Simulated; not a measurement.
# CdBiO2, PBE with spin-orbit coupling: a self-consistent calculation at fixed positions

Program: an electronic-structure code (development build), plane waves with its own PAW datasets. The cell is a known structure type with other elements put in, at an estimated volume. It was generated, and needn't be a real material.

## Input

Lengths are in Å, energies in eV and positions fractional. Keys for the starting density, mixing and convergence are left out.

```yaml
crystal:
  lattice:
    - [3.038673, 1.767993, 0.0]
    - [3.038673, -1.767993, 0.0]
    - [0.132354, 0.0, -6.017505]
  atoms:
    - { symbol: Cd, position: [0.0, 0.0, 0.0] }
    - { symbol: Bi, position: [0.5, 0.5, 0.5] }
    - { symbol: O, position: [0.3343, 0.3343, 0.2067] }
    - { symbol: O, position: [0.6657, 0.6657, 0.7933] }
kpoints:
  mp_grid: { grid: [6, 6, 3], shift: [0.5, 0.5, 0.5] }
magnetization:
  noncollinear: true
  spin_orbit: true
scf:
  occupations: { method: fermi_dirac, width: 0.148 }
hamiltonian:
  pseudopotentials: { kind: paw_fr }
  xc: pbe
basis:
  ecutwfc: 420
```

## Result

- Free energy: -21827.2702 eV per cell, -5456.8175 eV per atom (its zero depends on the PAW datasets)
- Energy extrapolated to zero smearing: -21827.2258 eV per cell
- Valence electrons: 47
- k-points at the start of the run: 33
- Spin: spinor wavefunctions, with every site's spin moment under 0.01 μB

Electrons near each atom are the smooth valence density's integral over a sphere (radii in Å: Cd 1.40, Bi 1.40, O 0.95). The spheres may overlap, only waves up to 11 Å⁻¹ are summed, and the values aren't ionic charges.

| Atom | Electrons |
|---|---|
| Cd 1 | 18.63 |
| Bi 2 | 12.98 |
| O 3 | 5.62 |
| O 4 | 5.62 |

Long-wave Fourier components of the smooth valence density, as its integral over the cell times exp(-iG·r), in electrons:

| h k l | d, Å | Re | Im |
|---|---|---|---|
| 0 0 1 | 6.018 | 8.47 | 0.00 |
| 0 1 0 | 3.056 | 1.06 | 0.00 |
| 1 0 0 | 3.056 | 1.06 | 0.00 |
| 1 1 0 | 3.038 | 17.1 | 0.00 |
| 0 0 2 | 3.009 | 13.7 | 0.00 |
| 0 1 1 | 2.737 | 11.5 | 0.00 |
| 1 0 1 | 2.737 | 11.5 | 0.00 |
| 1 1 1 | 2.736 | 11.5 | 0.00 |
| 0 1 -1 | 2.713 | 25.4 | 0.00 |
| 1 0 -1 | 2.713 | 25.4 | 0.00 |
| 1 1 -1 | 2.688 | -2.65 | 0.00 |
| 1 1 2 | 2.162 | 21.1 | 0.00 |
| 0 1 2 | 2.156 | 5.09 | 0.00 |
| 1 0 2 | 2.156 | 5.09 | 0.00 |

This state isn't known to be the ground state.
